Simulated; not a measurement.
# Zn2Na2Sb2, PBE: a self-consistent calculation at fixed positions

Program: an electronic-structure code (development build), plane waves with its own PAW datasets. The cell is disordered. It was generated, and needn't be a real material.

## Input

Lengths are in Å, energies in eV and positions fractional. Keys for the starting density, mixing and convergence are left out.

```yaml
crystal:
  lattice:
    - [4.761241, -1.048113, 0.175703]
    - [0.391238, 5.507875, 0.670019]
    - [-0.30221, 0.314361, 5.91284]
  atoms:
    - { symbol: Zn, position: [0.175046, 0.992341, 0.85924] }
    - { symbol: Zn, position: [0.997691, 0.414532, 0.929653] }
    - { symbol: Na, position: [0.052347, 0.727227, 0.462144] }
    - { symbol: Na, position: [0.529675, 0.645628, 0.119421] }
    - { symbol: Sb, position: [0.800496, 0.204299, 0.371712] }
    - { symbol: Sb, position: [0.504177, 0.433579, 0.672988] }
kpoints:
  mp_grid: { grid: [4, 4, 3], shift: [0.0, 0.5, 0.0] }
magnetization:
  spin_polarized: false
scf:
  occupations: { method: fermi_dirac }
  lower_state_search: "off"
hamiltonian:
  pseudopotentials: { kind: paw }
  xc: pbe
basis:
  ecutwfc: 420
```

## Result

- Free energy: -22579.5575 eV per cell, -3763.2596 eV per atom (its zero depends on the PAW datasets)
- Energy extrapolated to zero smearing: -22579.5086 eV per cell
- Valence electrons: 72
- k-points at the start of the run: 24
- Spin: not polarised

Electrons near each atom are the smooth valence density's integral over a sphere (radii in Å: Zn 1.40, Na 1.40, Sb 1.40). The spheres may overlap, only waves up to 11 Å⁻¹ are summed, and the values aren't ionic charges.

| Atom | Electrons |
|---|---|
| Zn 1 | 10.99 |
| Zn 2 | 11.10 |
| Na 3 | 8.34 |
| Na 4 | 8.30 |
| Sb 5 | 13.05 |
| Sb 6 | 13.10 |

Long-wave Fourier components of the smooth valence density, as the integral over the cell of the density times exp(-iG·r), in electrons:

| h k l | d, Å | Re | Im |
|---|---|---|---|
| 0 0 1 | 5.844 | -0.25 | 7.59 |
| 0 1 0 | 5.430 | -12.4 | -7.80 |
| 1 0 0 | 4.830 | 6.44 | 1.61 |
| 0 1 1 | 4.358 | 2.59 | -1.61 |
| 1 -1 0 | 3.884 | -1.37 | -4.09 |
| 1 0 -1 | 3.726 | -11.7 | -7.86 |
| 1 0 1 | 3.720 | 15.6 | -9.93 |
| 0 1 -1 | 3.683 | -4.86 | 5.51 |
| 1 -1 -1 | 3.432 | -10.3 | -4.18 |
| 1 1 0 | 3.385 | 19.9 | -8.35 |
| 1 1 1 | 3.070 | -11.1 | -22.1 |
| 1 -1 1 | 3.068 | 16.4 | 15.5 |
| 0 0 2 | 2.922 | 4.70 | 12.5 |
| 1 1 -1 | 2.807 | -13.8 | -18.6 |

This state isn't known to be the ground state.
